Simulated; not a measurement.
# Al2S4O8, r2SCAN: a self-consistent calculation at fixed positions

Program: an electronic-structure code (development build), plane waves with its own PAW datasets. The cell is a known structure type with other elements put in, then strained and with its atoms displaced. It was generated, and needn't be a real material.

## Input

Lengths are in Å, energies in eV and positions fractional. Keys for the starting density, mixing and convergence are left out.

```yaml
crystal:
  lattice:
    - [-0.058952, 4.473688, 4.340138]
    - [4.208428, 0.011111, 4.270075]
    - [4.381353, 4.57655, -0.161814]
  atoms:
    - { symbol: Al, position: [0.98844, 0.989603, 0.992785] }
    - { symbol: Al, position: [0.233576, 0.243528, 0.256787] }
    - { symbol: S, position: [0.613143, 0.620579, 0.630475] }
    - { symbol: S, position: [0.14272, 0.626238, 0.597469] }
    - { symbol: S, position: [0.599592, 0.622609, 0.142862] }
    - { symbol: S, position: [0.633405, 0.117439, 0.628163] }
    - { symbol: O, position: [0.383158, 0.367028, 0.370157] }
    - { symbol: O, position: [0.378181, 0.87234, 0.878362] }
    - { symbol: O, position: [0.371628, 0.343748, 0.868345] }
    - { symbol: O, position: [0.87348, 0.365772, 0.884397] }
    - { symbol: O, position: [0.877773, 0.354845, 0.374348] }
    - { symbol: O, position: [0.87315, 0.882543, 0.883417] }
    - { symbol: O, position: [0.35526, 0.861074, 0.402205] }
    - { symbol: O, position: [0.890108, 0.883171, 0.383054] }
kpoints:
  mp_grid: { grid: [4, 4, 4], shift: [0.0, 0.5, 0.5] }
magnetization:
  spin_polarized: false
scf:
  occupations: { method: fermi_dirac }
  lower_state_search: "off"
hamiltonian:
  pseudopotentials: { kind: paw }
  xc: r2scan
total_charge: 2
basis:
  ecutwfc: 500
```

## Result

- Free energy: -9247.7156 eV per cell, -660.5511 eV per atom (its zero depends on the PAW datasets)
- Energy extrapolated to zero smearing: -9247.5876 eV per cell
- Valence electrons: 76
- k-points at the start of the run: 32
- Spin: not polarised

Electrons near each atom are the smooth valence density's integral over a sphere (radii in Å: Al 1.40, S 1.32, O 0.95). The spheres may overlap, only waves up to 11 Å⁻¹ are summed, and the values aren't ionic charges.

| Atom | Electrons |
|---|---|
| Al 1 | 3.16 |
| Al 2 | 2.64 |
| S 3 | 4.69 |
| S 4 | 4.82 |
| S 5 | 4.72 |
| S 6 | 4.84 |
| O 7 | 5.52 |
| O 8 | 5.47 |
| O 9 | 5.48 |
| O 10 | 5.48 |
| O 11 | 5.55 |
| O 12 | 5.61 |
| O 13 | 5.56 |
| O 14 | 5.48 |

Long-wave Fourier components of the smooth valence density, as its integral over the cell times exp(-iG·r), in electrons:

| h k l | d, Å | Re | Im |
|---|---|---|---|
| 0 0 1 | 5.260 | -5.46 | 4.43 |
| 1 0 0 | 5.102 | -4.37 | 3.27 |
| 1 1 1 | 5.004 | -6.36 | -6.19 |
| 0 1 0 | 4.986 | -2.64 | 3.00 |
| 1 0 1 | 4.518 | -0.36 | 0.12 |
| 1 1 0 | 4.381 | 3.30 | -0.03 |
| 0 1 1 | 4.319 | 0.55 | 0.29 |
| 0 1 -1 | 3.176 | 1.14 | -2.28 |
| 1 1 2 | 3.162 | 0.91 | 0.32 |
| 1 0 -1 | 3.160 | 0.91 | 2.23 |
| 2 1 1 | 3.115 | 0.16 | 1.39 |
| 1 -1 0 | 3.084 | 0.82 | 0.71 |
| 1 2 1 | 2.997 | -0.07 | 1.44 |
| 1 0 2 | 2.754 | 4.21 | 3.54 |

This state isn't known to be the ground state.
